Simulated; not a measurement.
# Cd4Se8O20, a composed functional: a self-consistent calculation at fixed positions

Program: an electronic-structure code (development build), plane waves with its own PAW datasets. The cell is a slab in vacuum. It was generated, and needn't be a real material.

## Input

Lengths are in Å, energies in eV and positions fractional. Keys for the starting density, mixing and convergence are left out.

```yaml
crystal:
  lattice:
    - [10.524776, 0.0, 0.0]
    - [-0.371107, -7.001011, 0.0]
    - [0.0, 0.0, 23.25214589]
  atoms:
    - { symbol: Cd, position: [0.361876, 0.264948, 0.43595381] }
    - { symbol: Cd, position: [0.899648, 0.974395, 0.57697528] }
    - { symbol: Cd, position: [0.037245, 0.338092, 0.47473794] }
    - { symbol: Cd, position: [0.574488, 0.066988, 0.62354266] }
    - { symbol: Se, position: [0.013947, 0.818914, 0.44434381] }
    - { symbol: Se, position: [0.582767, 0.551255, 0.58156696] }
    - { symbol: Se, position: [0.748853, 0.548449, 0.43670395] }
    - { symbol: Se, position: [0.281558, 0.273548, 0.58496767] }
    - { symbol: Se, position: [0.369656, 0.790978, 0.47242363] }
    - { symbol: Se, position: [0.910701, 0.475462, 0.61241255] }
    - { symbol: Se, position: [0.625468, 0.035195, 0.47384502] }
    - { symbol: Se, position: [0.187477, 0.778993, 0.61996287] }
    - { symbol: O, position: [0.07134, 0.668739, 0.49038834] }
    - { symbol: O, position: [0.614949, 0.383594, 0.62770604] }
    - { symbol: O, position: [0.838458, 0.373615, 0.43293381] }
    - { symbol: O, position: [0.38331, 0.078082, 0.57633471] }
    - { symbol: O, position: [0.295082, 0.946925, 0.42453629] }
    - { symbol: O, position: [0.844189, 0.648181, 0.57204171] }
    - { symbol: O, position: [0.558817, 0.235572, 0.47945861] }
    - { symbol: O, position: [0.084648, 0.96859, 0.6216053] }
    - { symbol: O, position: [0.001781, 0.017822, 0.48715232] }
    - { symbol: O, position: [0.537252, 0.72887, 0.63444234] }
    - { symbol: O, position: [0.684427, 0.562915, 0.36555766] }
    - { symbol: O, position: [0.231255, 0.265779, 0.51746754] }
    - { symbol: O, position: [0.382851, 0.565663, 0.42520315] }
    - { symbol: O, position: [0.933747, 0.313933, 0.56977624] }
    - { symbol: O, position: [0.141134, 0.321934, 0.39660237] }
    - { symbol: O, position: [0.697234, 0.033617, 0.5453163] }
    - { symbol: O, position: [0.856167, 0.771236, 0.42776042] }
    - { symbol: O, position: [0.392659, 0.475061, 0.57436479] }
    - { symbol: O, position: [0.533584, 0.834849, 0.48011483] }
    - { symbol: O, position: [0.080143, 0.548704, 0.62096912] }
kpoints:
  mp_grid: { grid: [2, 3, 1], shift: [0.5, 0.0, 0.0] }
magnetization:
  spin_polarized: false
scf:
  occupations: { method: fermi_dirac, width: 0.1023 }
  lower_state_search: "off"
hamiltonian:
  pseudopotentials: { kind: paw }
  xc: { exchange: rpw86, correlation: none }
efield:
  axis: 3
  dipole_correction: true
basis:
  ecutwfc: 420
```

## Result

- Free energy: -87866.3650 eV per cell, -2745.8239 eV per atom (its zero depends on the PAW datasets)
- Energy extrapolated to zero smearing: -87866.1275 eV per cell
- Valence electrons: 328
- k-points at the start of the run: 3
- Spin: not polarised

Electrons near each atom are the smooth valence density's integral over a sphere (radii in Å: Cd 1.40, Se 1.40, O 0.95). The spheres may overlap, only waves up to 11 Å⁻¹ are summed, and the values aren't ionic charges.

| Atom | Electrons |
|---|---|
| Cd 1 | 18.56 |
| Cd 2 | 18.55 |
| Cd 3 | 18.65 |
| Cd 4 | 18.53 |
| Se 5 | 16.78 |
| Se 6 | 15.84 |
| Se 7 | 16.43 |
| Se 8 | 16.28 |
| Se 9 | 15.77 |
| Se 10 | 17.02 |
| Se 11 | 16.82 |
| Se 12 | 15.23 |
| O 13 | 5.78 |
| O 14 | 5.77 |
| O 15 | 5.83 |
| O 16 | 5.63 |
| O 17 | 5.58 |
| O 18 | 5.70 |
| O 19 | 5.81 |
| O 20 | 5.63 |
| O 21 | 5.74 |
| O 22 | 5.53 |
| O 23 | 5.47 |
| O 24 | 5.78 |
| O 25 | 5.51 |
| O 26 | 5.95 |
| O 27 | 5.32 |
| O 28 | 5.66 |
| O 29 | 5.78 |
| O 30 | 5.67 |
| O 31 | 5.93 |
| O 32 | 5.67 |

Long-wave Fourier components of the smooth valence density, as its integral over the cell times exp(-iG·r), in electrons:

| h k l | d, Å | Re | Im |
|---|---|---|---|
| 0 0 1 | 23.252 | -285 | 41.0 |
| 0 0 2 | 11.626 | 176 | -53.2 |
| 1 0 0 | 10.510 | 1.79 | 1.32 |
| 1 0 1 | 9.577 | -6.40 | -1.27 |
| 1 0 -1 | 9.577 | -0.13 | 1.59 |
| 1 0 2 | 7.796 | 12.8 | -2.30 |
| 1 0 -2 | 7.796 | -0.57 | -4.49 |
| 0 0 3 | 7.751 | -50.6 | 25.6 |
| 0 1 0 | 7.001 | -5.14 | -7.47 |
| 0 1 1 | 6.704 | 1.64 | 17.2 |
| 0 1 -1 | 6.704 | 2.24 | 0.20 |
| 1 0 3 | 6.238 | -17.1 | 7.01 |
| 1 0 -3 | 6.238 | 3.08 | 4.73 |
| 0 1 2 | 5.997 | 4.45 | -23.1 |

This state isn't known to be the ground state.
